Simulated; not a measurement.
# YB2Co3, PBEsol: a self-consistent calculation at fixed positions

Program: an electronic-structure code (development build), plane waves with its own PAW datasets. The cell is a known structure type with other elements put in, at an estimated volume. It was generated, and needn't be a real material.

## Input

Lengths are in Å, energies in eV and positions fractional. Keys for the starting density, mixing and convergence are left out.

```yaml
crystal:
  lattice:
    - [5.258174, 0.0, 0.0]
    - [-2.629087, 4.553717, 0.0]
    - [0.0, 0.0, 2.904899]
  atoms:
    - { symbol: "Y", position: [0.0, 0.0, 0.0] }
    - { symbol: B, position: [0.3333, 0.6667, 0.0] }
    - { symbol: B, position: [0.6666, 0.3333, 0.0] }
    - { symbol: Co, position: [0.5, 0.0, 0.5] }
    - { symbol: Co, position: [0.5, 0.5, 0.5] }
    - { symbol: Co, position: [0.0, 0.5, 0.5] }
kpoints:
  mp_grid: { grid: [4, 4, 6], shift: [0.0, 0.0, 0.5] }
magnetization:
  spin_polarized: false
scf:
  occupations: { method: gaussian, width: 0.0878 }
  lower_state_search: "off"
hamiltonian:
  pseudopotentials: { kind: paw }
  xc: pbesol
basis:
  ecutwfc: 420
```

## Result

- Free energy: -19382.1750 eV per cell, -3230.3625 eV per atom (its zero depends on the PAW datasets)
- Energy extrapolated to zero smearing: -19382.1690 eV per cell
- Valence electrons: 68
- k-points at the start of the run: 21
- Spin: not polarised

Electrons near each atom are the smooth valence density's integral over a sphere (radii in Å: Y 1.40, B 1.15, Co 1.39). The spheres may overlap, only waves up to 11 Å⁻¹ are summed, and the values aren't ionic charges.

| Atom | Electrons |
|---|---|
| Y 1 | 9.05 |
| B 2 | 2.94 |
| B 3 | 2.94 |
| Co 4 | 17.18 |
| Co 5 | 17.17 |
| Co 6 | 17.17 |

Long-wave Fourier components of the smooth valence density, as its integral over the cell times exp(-iG·r), in electrons:

| h k l | d, Å | Re | Im |
|---|---|---|---|
| 0 1 0 | 4.554 | -9.25 | 0.00 |
| 1 0 0 | 4.554 | -9.25 | 0.00 |
| 1 -1 0 | 4.554 | -9.25 | 0.00 |
| 0 0 1 | 2.905 | -29.5 | 0.00 |
| 1 1 0 | 2.629 | -5.26 | 0.00 |
| 1 -2 0 | 2.629 | -5.26 | 0.00 |
| 2 -1 0 | 2.629 | -5.26 | 0.00 |
| 0 1 1 | 2.449 | 14.3 | 0.00 |
| 0 1 -1 | 2.449 | 14.3 | 0.00 |
| 1 0 1 | 2.449 | 14.3 | 0.00 |
| 1 0 -1 | 2.449 | 14.3 | 0.00 |
| 1 -1 1 | 2.449 | 14.3 | 0.00 |
| 1 -1 -1 | 2.449 | 14.3 | 0.00 |
| 0 2 0 | 2.277 | 34.5 | 0.00 |

This state isn't known to be the ground state.
